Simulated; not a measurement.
# Cl8B8, LDA: a self-consistent calculation at fixed positions

Program: an electronic-structure code (development build), plane waves with its own PAW datasets. The cell is a slab in vacuum. It was generated, and needn't be a real material.

## Input

Lengths are in Å, energies in eV and positions fractional. Keys for the starting density, mixing and convergence are left out.

```yaml
crystal:
  lattice:
    - [5.575012, 0.0, 0.0]
    - [0.06085, 7.987834, 0.0]
    - [0.0, 0.0, 25.19418859]
  atoms:
    - { symbol: Cl, position: [0.184302, 0.716561, 0.48570447] }
    - { symbol: Cl, position: [0.678556, 0.511339, 0.55264702] }
    - { symbol: Cl, position: [0.201963, 0.27357, 0.47929151] }
    - { symbol: Cl, position: [0.682175, 0.495997, 0.41115043] }
    - { symbol: Cl, position: [0.27736, 0.755622, 0.64619935] }
    - { symbol: Cl, position: [0.771796, 0.99501, 0.39347022] }
    - { symbol: Cl, position: [0.276228, 0.192486, 0.64561061] }
    - { symbol: Cl, position: [0.79099, 0.982783, 0.56843469] }
    - { symbol: B, position: [0.367018, 0.880794, 0.48086674] }
    - { symbol: B, position: [0.865867, 0.485782, 0.61301418] }
    - { symbol: B, position: [0.38739, 0.09334, 0.48520521] }
    - { symbol: B, position: [0.915118, 0.497631, 0.35380065] }
    - { symbol: B, position: [0.112064, 0.60433, 0.6417293] }
    - { symbol: B, position: [0.61489, 0.985198, 0.44783495] }
    - { symbol: B, position: [0.087605, 0.383745, 0.64612792] }
    - { symbol: B, position: [0.609292, 0.987959, 0.51625348] }
kpoints:
  mp_grid: { grid: [3, 3, 1], shift: [0.0, 0.5, 0.0] }
magnetization:
  spin_polarized: false
scf:
  occupations: { method: fermi_dirac }
hamiltonian:
  pseudopotentials: { kind: paw }
  xc: lda
basis:
  ecutwfc: 420
efield:
  axis: 3
  dipole_correction: true
```

## Result

- Free energy: -9545.3035 eV per cell, -596.5815 eV per atom (its zero depends on the PAW datasets)
- Energy extrapolated to zero smearing: -9545.1692 eV per cell
- Valence electrons: 80
- k-points at the start of the run: 5
- Spin: not polarised

Electrons near each atom are the smooth valence density's integral over a sphere (radii in Å: Cl 1.28, B 1.15). The spheres may overlap, only waves up to 11 Å⁻¹ are summed, and the values aren't ionic charges.

| Atom | Electrons |
|---|---|
| Cl 1 | 6.36 |
| Cl 2 | 6.18 |
| Cl 3 | 6.27 |
| Cl 4 | 6.14 |
| Cl 5 | 6.48 |
| Cl 6 | 6.41 |
| Cl 7 | 6.19 |
| Cl 8 | 6.37 |
| B 9 | 3.37 |
| B 10 | 2.86 |
| B 11 | 3.33 |
| B 12 | 2.10 |
| B 13 | 3.51 |
| B 14 | 3.49 |
| B 15 | 2.92 |
| B 16 | 3.51 |

Long-wave Fourier components of the smooth valence density, as the integral over the cell of the density times exp(-iG·r), in electrons:

| h k l | d, Å | Re | Im |
|---|---|---|---|
| 0 0 1 | 25.194 | -65.7 | 9.59 |
| 0 0 2 | 12.597 | 32.8 | -9.98 |
| 0 0 3 | 8.398 | -2.65 | 0.56 |
| 0 1 0 | 7.988 | 0.28 | 1.65 |
| 0 1 1 | 7.614 | -2.18 | -3.23 |
| 0 1 -1 | 7.614 | -1.30 | 0.03 |
| 0 1 2 | 6.746 | 5.60 | 4.02 |
| 0 1 -2 | 6.746 | 3.87 | -1.17 |
| 0 0 4 | 6.298 | -9.24 | 10.4 |
| 0 1 3 | 5.788 | -7.68 | -3.54 |
| 0 1 -3 | 5.788 | -5.27 | 1.32 |
| 1 0 0 | 5.575 | -0.22 | -0.49 |
| 1 0 1 | 5.443 | 13.3 | 0.49 |
| 1 0 -1 | 5.443 | -9.87 | -3.08 |

This state isn't known to be the ground state.
